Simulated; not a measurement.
# ZrS, a composed functional: a self-consistent calculation at fixed positions

Program: an electronic-structure code (development build), plane waves with its own PAW datasets. The cell is a known structure type with other elements put in, then strained and with its atoms displaced. It was generated, and needn't be a real material.

## Input

Lengths are in Å, energies in eV and positions fractional. Keys for the starting density, mixing and convergence are left out.

```yaml
crystal:
  lattice:
    - [-0.004219, 2.706101, 2.684301]
    - [2.696411, 0.01443, 2.665652]
    - [2.720772, 2.711813, -0.009931]
  atoms:
    - { symbol: Zr, position: [0.993874, 0.976075, 0.015225] }
    - { symbol: S, position: [0.468577, 0.495052, 0.528034] }
kpoints:
  mp_grid: { grid: [6, 6, 6], shift: [0.0, 0.0, 0.0] }
magnetization:
  spin_polarized: false
scf:
  occupations: { method: cold, width: 0.2797 }
  lower_state_search: "off"
hamiltonian:
  pseudopotentials: { kind: paw }
  xc: { exchange: { rpw86: 0.78, b88: 0.22 }, correlation: vwn5 }
basis:
  ecutwfc: 420
```

## Result

- Free energy: -5195.9364 eV per cell, -2597.9682 eV per atom (its zero depends on the PAW datasets)
- Energy extrapolated to zero smearing: -5195.9328 eV per cell
- Valence electrons: 18
- k-points at the start of the run: 112
- Spin: not polarised

Electrons near each atom are the smooth valence density's integral over a sphere (radii in Å: Zr 1.40, S 1.32). The spheres may overlap, only waves up to 11 Å⁻¹ are summed, and the values aren't ionic charges.

| Atom | Electrons |
|---|---|
| Zr 1 | 10.03 |
| S 2 | 5.63 |

Long-wave Fourier components of the smooth valence density, as its integral over the cell times exp(-iG·r), in electrons:

| h k l | d, Å | Re | Im |
|---|---|---|---|
| 0 0 1 | 3.130 | 3.35 | -0.07 |
| 1 0 0 | 3.121 | 3.38 | -0.35 |
| 1 1 1 | 3.115 | 3.29 | 0.43 |
| 0 1 0 | 3.093 | 3.23 | 0.85 |
| 0 1 1 | 2.711 | 7.44 | -0.03 |
| 1 0 1 | 2.702 | 7.42 | -0.25 |
| 1 1 0 | 2.680 | 7.18 | 1.46 |
| 1 1 2 | 1.921 | 3.62 | -0.10 |
| 1 0 -1 | 1.916 | 3.51 | 0.65 |
| 1 -1 0 | 1.906 | 3.51 | -0.20 |
| 2 1 1 | 1.906 | 3.49 | 0.55 |
| 0 1 -1 | 1.899 | 3.40 | 0.83 |
| 1 2 1 | 1.896 | 3.39 | 0.73 |
| 0 1 2 | 1.640 | 1.80 | -0.06 |

This state isn't known to be the ground state.
